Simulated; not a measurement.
# NRb, PBE: a self-consistent calculation at fixed positions

Program: an electronic-structure code (development build), plane waves with its own PAW datasets. The system is an isolated atom, molecule or cluster in a periodic box.

## Input

Lengths are in Å, energies in eV and positions fractional. Keys for the starting density, mixing and convergence are left out.

```yaml
crystal:
  lattice:
    - [11.710611, 0.0, 0.0]
    - [0.0, 11.710611, 0.0]
    - [0.0, 0.0, 11.710611]
  atoms:
    - { symbol: "N", position: [0.5, 0.5, 0.361344663], spin: 1.0 }
    - { symbol: Rb, position: [0.5, 0.5, 0.638655337], spin: 1.0 }
kpoints:
  mp_grid: { grid: [1, 1, 1], shift: [0.0, 0.0, 0.0] }
magnetization:
  spin_polarized: true
scf:
  occupations: { method: gaussian, width: 0.0173 }
hamiltonian:
  pseudopotentials: { kind: paw }
  xc: pbe
basis:
  ecutwfc: 420
```

## Result

- Free energy: -3646.5042 eV per cell, -1823.2521 eV per atom (its zero depends on the PAW datasets)
- Energy extrapolated to zero smearing: -3646.5042 eV per cell
- Valence electrons: 14
- k-points at the start of the run: 1
- Spin: collinear
- Total spin moment of the cell: about 2.0 μB

Electrons near each atom are the smooth valence density's integral over a sphere (radii in Å: N 1.02, Rb 1.40). The spheres may overlap, only waves up to 11 Å⁻¹ are summed, and the values aren't ionic charges. The spin moments are the program's own, from other spheres that don't overlap.

| Atom | Electrons | Spin moment, μB |
|---|---|---|
| N 1 | 4.19 | 2.10 |
| Rb 2 | 7.42 | -0.02 |

Long-wave Fourier components of the smooth valence density, as its integral over the cell times exp(-iG·r), in electrons:

| h k l | d, Å | Re | Im |
|---|---|---|---|
| 0 0 1 | 11.711 | -8.57 | 2.06 |
| 0 1 0 | 11.711 | -13.3 | 0.00 |
| 1 0 0 | 11.711 | -13.3 | 0.00 |
| 0 1 1 | 8.281 | 8.19 | -1.90 |
| 0 1 -1 | 8.281 | 8.19 | 1.90 |
| 1 0 1 | 8.281 | 8.19 | -1.90 |
| 1 0 -1 | 8.281 | 8.19 | 1.90 |
| 1 1 0 | 8.281 | 12.8 | 0.00 |
| 1 -1 0 | 8.281 | 12.8 | 0.00 |
| 1 1 1 | 6.761 | -7.84 | 1.76 |
| 1 1 -1 | 6.761 | -7.84 | -1.76 |
| 1 -1 1 | 6.761 | -7.84 | 1.76 |
| 1 -1 -1 | 6.761 | -7.84 | -1.76 |
| 0 0 2 | 5.855 | -1.94 | -2.11 |

This state isn't known to be the ground state.
